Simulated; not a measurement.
# Fe2Cl4, r2SCAN: a self-consistent calculation at fixed positions

Program: an electronic-structure code (development build), plane waves with its own PAW datasets. The cell is a known structure type with other elements put in, at an estimated volume. It was generated, and needn't be a real material.

## Input

Lengths are in Å, energies in eV and positions fractional. Keys for the starting density, mixing and convergence are left out.

```yaml
crystal:
  lattice:
    - [3.624268, -2.092469, 5.725803]
    - [-1.812134, 3.138709, 0.0]
    - [3.624268, 2.092469, -5.725803]
  atoms:
    - { symbol: Fe, position: [0.0, 0.0, 0.0], spin: 4.0 }
    - { symbol: Fe, position: [0.5, 0.0, 0.5], spin: 4.0 }
    - { symbol: Cl, position: [0.0, 0.5, 0.25], spin: 0.0 }
    - { symbol: Cl, position: [0.5, 0.5, 0.75], spin: 0.0 }
    - { symbol: Cl, position: [0.0, 0.5, 0.75], spin: 0.0 }
    - { symbol: Cl, position: [0.5, 0.5, 0.25], spin: 0.0 }
kpoints:
  mp_grid: { grid: [4, 6, 3], shift: [0.5, 0.0, 0.0] }
magnetization:
  spin_polarized: true
scf:
  occupations: { method: fermi_dirac }
hamiltonian:
  pseudopotentials: { kind: paw }
  xc: r2scan
basis:
  ecutwfc: 500
```

## Result

- Free energy: -13312.3142 eV per cell, -2218.7190 eV per atom (its zero depends on the PAW datasets)
- Energy extrapolated to zero smearing: -13312.3065 eV per cell
- Valence electrons: 60
- k-points at the start of the run: 36 (the crystal's symmetry wasn't imposed)
- Spin: collinear
- Total spin moment of the cell: about 8.0 μB

Electrons near each atom are the smooth valence density's integral over a sphere (radii in Å: Fe 1.40, Cl 1.28). The spheres may overlap, only waves up to 11 Å⁻¹ are summed, and the values aren't ionic charges. The spin moments are the program's own, from other spheres that don't overlap.

| Atom | Electrons | Spin moment, μB |
|---|---|---|
| Fe 1 | 14.94 | 3.60 |
| Fe 2 | 14.94 | 3.60 |
| Cl 3 | 6.24 | 0.12 |
| Cl 4 | 6.24 | 0.12 |
| Cl 5 | 6.24 | 0.12 |
| Cl 6 | 6.24 | 0.12 |

Long-wave Fourier components of the smooth valence density, as its integral over the cell times exp(-iG·r), in electrons:

| h k l | d, Å | Re | Im |
|---|---|---|---|
| 1 0 -1 | 5.726 | 28.3 | 0.00 |
| 1 -1 -1 | 3.088 | 22.8 | 0.00 |
| 1 -1 1 | 3.088 | 22.8 | 0.00 |
| 1 0 1 | 3.088 | 22.8 | 0.00 |
| 0 1 -1 | 3.062 | 0.10 | 0.00 |
| 2 -1 -1 | 3.062 | -0.10 | 0.00 |
| 0 1 0 | 2.948 | 8.68 | 0.00 |
| 2 -1 0 | 2.948 | 8.68 | 0.00 |
| 0 0 2 | 2.948 | 8.61 | 0.00 |
| 2 0 -2 | 2.863 | 9.07 | 0.00 |
| 0 1 -2 | 2.534 | 30.9 | 0.00 |
| 2 0 0 | 2.534 | 30.9 | 0.00 |
| 2 -1 -2 | 2.534 | 30.9 | 0.00 |
| 0 1 1 | 2.350 | 0.10 | 0.00 |

This state isn't known to be the ground state.
